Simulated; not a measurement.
# Na2Ni2F6, a composed functional: a self-consistent calculation at fixed positions

Program: an electronic-structure code (development build), plane waves with its own PAW datasets. The cell is a known structure type with other elements put in, at an estimated volume. It was generated, and needn't be a real material.

## Input

Lengths are in Å, energies in eV and positions fractional. Keys for the starting density, mixing and convergence are left out.

```yaml
crystal:
  lattice:
    - [3.148263, 0.0, 0.0]
    - [1.574132, -5.121469, 0.0]
    - [0.0, 0.0, -7.483765]
  atoms:
    - { symbol: Na, position: [0.7457, 0.5086, 0.75] }
    - { symbol: Na, position: [0.2543, 0.4914, 0.25] }
    - { symbol: Ni, position: [0.0, 0.0, 0.0] }
    - { symbol: Ni, position: [0.0, 0.0, 0.5] }
    - { symbol: F, position: [0.0842, 0.8316, 0.75] }
    - { symbol: F, position: [0.9158, 0.1684, 0.25] }
    - { symbol: F, position: [0.6278, 0.7444, 0.0563] }
    - { symbol: F, position: [0.3722, 0.2556, 0.5563] }
    - { symbol: F, position: [0.3722, 0.2556, 0.9437] }
    - { symbol: F, position: [0.6278, 0.7444, 0.4437] }
kpoints:
  mp_grid: { grid: [6, 4, 3], shift: [0.5, 0.0, 0.5] }
magnetization:
  spin_polarized: false
scf:
  occupations: { method: methfessel_paxton, width: 0.0231 }
  lower_state_search: "off"
hamiltonian:
  pseudopotentials: { kind: paw }
  xc: { exchange: r2scan, correlation: pbesol }
total_charge: 1
basis:
  ecutwfc: 500
```

## Result

- Free energy: -19556.7261 eV per cell, -1955.6726 eV per atom (its zero depends on the PAW datasets)
- Energy extrapolated to zero smearing: -19556.7260 eV per cell
- Valence electrons: 95
- k-points at the start of the run: 24
- Spin: not polarised

Electrons near each atom are the smooth valence density's integral over a sphere (radii in Å: Na 1.40, Ni 1.38, F 0.96). The spheres may overlap, only waves up to 11 Å⁻¹ are summed, and the values aren't ionic charges.

| Atom | Electrons |
|---|---|
| Na 1 | 8.26 |
| Na 2 | 8.26 |
| Ni 3 | 17.13 |
| Ni 4 | 17.13 |
| F 5 | 6.70 |
| F 6 | 6.70 |
| F 7 | 6.67 |
| F 8 | 6.67 |
| F 9 | 6.67 |
| F 10 | 6.67 |

Long-wave Fourier components of the smooth valence density, as its integral over the cell times exp(-iG·r), in electrons:

| h k l | d, Å | Re | Im |
|---|---|---|---|
| 0 1 0 | 5.122 | 21.5 | 0.00 |
| 0 1 1 | 4.226 | -3.08 | 0.00 |
| 0 1 -1 | 4.226 | 3.08 | 0.00 |
| 0 0 2 | 3.742 | 20.8 | 0.00 |
| 0 1 2 | 3.021 | 34.1 | 0.00 |
| 0 1 -2 | 3.021 | 34.1 | 0.00 |
| 1 0 0 | 3.009 | 20.5 | 0.00 |
| 1 1 0 | 3.009 | 20.5 | 0.00 |
| 1 0 1 | 2.792 | -2.39 | 0.00 |
| 1 0 -1 | 2.792 | 2.39 | 0.00 |
| 1 1 1 | 2.792 | 2.39 | 0.00 |
| 1 1 -1 | 2.792 | -2.39 | 0.00 |
| 0 2 0 | 2.561 | 12.1 | 0.00 |
| 0 2 1 | 2.423 | -7.24 | 0.00 |

This state isn't known to be the ground state.
